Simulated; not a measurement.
# Bi8Se8Te4, PBE: a self-consistent calculation at fixed positions

Program: an electronic-structure code (development build), plane waves with its own PAW datasets. The cell is strained, with displaced atoms. It was generated, and needn't be a real material.

## Input

Lengths are in Å, energies in eV and positions fractional. Keys for the starting density, mixing and convergence are left out.

```yaml
crystal:
  lattice:
    - [8.340036, 0.158818, 0.21499]
    - [-4.032477, 7.380114, -0.11634]
    - [2.357521, 1.271102, 9.584274]
  atoms:
    - { symbol: Bi, position: [0.148424, 0.325611, 0.229116] }
    - { symbol: Bi, position: [0.165749, 0.788262, 0.178166] }
    - { symbol: Bi, position: [0.634586, 0.332953, 0.16827] }
    - { symbol: Bi, position: [0.596735, 0.803431, 0.165835] }
    - { symbol: Bi, position: [0.384552, 0.212927, 0.788586] }
    - { symbol: Bi, position: [0.445445, 0.726528, 0.820081] }
    - { symbol: Bi, position: [0.888092, 0.195662, 0.808963] }
    - { symbol: Bi, position: [0.845267, 0.627617, 0.790512] }
    - { symbol: Se, position: [0.280888, 0.400746, 0.617553] }
    - { symbol: Se, position: [0.281404, 0.868572, 0.638387] }
    - { symbol: Se, position: [0.765274, 0.379359, 0.616375] }
    - { symbol: Se, position: [0.823925, 0.916669, 0.629681] }
    - { symbol: Se, position: [0.261385, 0.131985, 0.405013] }
    - { symbol: Se, position: [0.274646, 0.656505, 0.39059] }
    - { symbol: Se, position: [0.688241, 0.078532, 0.34448] }
    - { symbol: Se, position: [0.670327, 0.588727, 0.375863] }
    - { symbol: Te, position: [0.026859, 0.014849, 0.033322] }
    - { symbol: Te, position: [0.025911, 0.598614, 0.001232] }
    - { symbol: Te, position: [0.469672, 0.976361, 0.006558] }
    - { symbol: Te, position: [0.444996, 0.487328, 0.964062] }
kpoints:
  mp_grid: { grid: [3, 3, 2], shift: [0.5, 0.5, 0.0] }
magnetization:
  spin_polarized: false
scf:
  occupations: { method: fermi_dirac }
  lower_state_search: "off"
hamiltonian:
  pseudopotentials: { kind: paw }
  xc: pbe
basis:
  ecutwfc: 420
```

## Result

- Free energy: -170839.9139 eV per cell, -8541.9957 eV per atom (its zero depends on the PAW datasets)
- Energy extrapolated to zero smearing: -170839.8772 eV per cell
- Valence electrons: 312
- k-points at the start of the run: 10
- Spin: not polarised

Electrons near each atom are the smooth valence density's integral over a sphere (radii in Å: Bi 1.40, Se 1.40, Te 1.40). The spheres may overlap, only waves up to 11 Å⁻¹ are summed, and the values aren't ionic charges.

| Atom | Electrons |
|---|---|
| Bi 1 | 12.67 |
| Bi 2 | 13.11 |
| Bi 3 | 12.67 |
| Bi 4 | 12.78 |
| Bi 5 | 12.76 |
| Bi 6 | 12.97 |
| Bi 7 | 12.65 |
| Bi 8 | 12.77 |
| Se 9 | 14.77 |
| Se 10 | 14.77 |
| Se 11 | 14.90 |
| Se 12 | 14.80 |
| Se 13 | 14.72 |
| Se 14 | 14.85 |
| Se 15 | 14.78 |
| Se 16 | 14.77 |
| Te 17 | 14.12 |
| Te 18 | 14.35 |
| Te 19 | 14.48 |
| Te 20 | 14.43 |

Long-wave Fourier components of the smooth valence density, as its integral over the cell times exp(-iG·r), in electrons:

| h k l | d, Å | Re | Im |
|---|---|---|---|
| 0 0 1 | 9.522 | 11.4 | 3.07 |
| 0 1 0 | 7.396 | -3.76 | 9.14 |
| 1 0 0 | 7.079 | -22.6 | -14.4 |
| 1 -1 0 | 7.061 | -1.50 | 1.48 |
| 1 0 1 | 6.685 | -4.18 | 5.41 |
| 0 1 1 | 6.233 | 6.49 | 6.71 |
| 1 -1 1 | 6.197 | -1.11 | 4.22 |
| 0 1 -1 | 5.515 | -1.31 | 17.1 |
| 1 -1 -1 | 5.261 | -11.1 | -8.19 |
| 1 0 -1 | 5.026 | 8.01 | -7.63 |
| 0 0 2 | 4.761 | -13.8 | -6.71 |
| 1 0 2 | 4.620 | 4.49 | -38.1 |
| 1 -1 2 | 4.300 | -7.01 | -1.93 |
| 0 1 2 | 4.254 | 5.11 | -1.06 |

This state isn't known to be the ground state.
